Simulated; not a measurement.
# Mg2Na2Sb2, RPBE: a self-consistent calculation at fixed positions

Program: an electronic-structure code (development build), plane waves with its own PAW datasets. The cell is strained, with displaced atoms. It was generated, and needn't be a real material.

## Input

Lengths are in Å, energies in eV and positions fractional. Keys for the starting density, mixing and convergence are left out.

```yaml
crystal:
  lattice:
    - [4.651161, 0.025442, 0.001903]
    - [0.025442, 4.642126, -0.014973]
    - [0.003125, -0.024585, 7.541135]
  atoms:
    - { symbol: Mg, position: [0.003766, 0.009311, 0.055919] }
    - { symbol: Mg, position: [0.474513, 0.465506, 0.992823] }
    - { symbol: Na, position: [0.51803, 0.033159, 0.602136] }
    - { symbol: Na, position: [0.018665, 0.5271, 0.363715] }
    - { symbol: Sb, position: [0.549838, 0.93644, 0.243294] }
    - { symbol: Sb, position: [0.979867, 0.496931, 0.731697] }
kpoints:
  mp_grid: { grid: [4, 4, 3], shift: [0.5, 0.5, 0.5] }
magnetization:
  spin_polarized: false
scf:
  occupations: { method: fermi_dirac }
  lower_state_search: "off"
hamiltonian:
  pseudopotentials: { kind: paw }
  xc: rpbe
basis:
  ecutwfc: 420
```

## Result

- Free energy: -19819.6862 eV per cell, -3303.2810 eV per atom (its zero depends on the PAW datasets)
- Energy extrapolated to zero smearing: -19819.6810 eV per cell
- Valence electrons: 68
- k-points at the start of the run: 24
- Spin: not polarised

Electrons near each atom are the smooth valence density's integral over a sphere (radii in Å: Mg 1.40, Na 1.40, Sb 1.40). The spheres may overlap, only waves up to 11 Å⁻¹ are summed, and the values aren't ionic charges.

| Atom | Electrons |
|---|---|
| Mg 1 | 8.91 |
| Mg 2 | 8.81 |
| Na 3 | 8.29 |
| Na 4 | 8.31 |
| Sb 5 | 13.29 |
| Sb 6 | 13.11 |

Long-wave Fourier components of the smooth valence density, as the integral over the cell of the density times exp(-iG·r), in electrons:

| h k l | d, Å | Re | Im |
|---|---|---|---|
| 0 0 1 | 7.541 | 4.69 | -4.04 |
| 1 0 0 | 4.651 | 0.56 | 3.62 |
| 0 1 0 | 4.642 | -0.77 | 1.83 |
| 0 1 -1 | 3.965 | -5.91 | 12.7 |
| 1 0 1 | 3.960 | -0.12 | 6.74 |
| 1 0 -1 | 3.957 | -1.84 | -9.76 |
| 0 1 1 | 3.942 | 6.54 | -15.6 |
| 0 0 2 | 3.771 | -6.24 | -7.38 |
| 1 1 0 | 3.304 | -18.0 | 4.03 |
| 1 -1 0 | 3.268 | -15.7 | 4.07 |
| 1 1 -1 | 3.030 | 22.7 | 0.18 |
| 1 1 1 | 3.022 | 23.5 | -1.66 |
| 1 -1 1 | 3.004 | 31.0 | -2.15 |
| 1 -1 -1 | 2.993 | 17.1 | 3.98 |

This state isn't known to be the ground state.
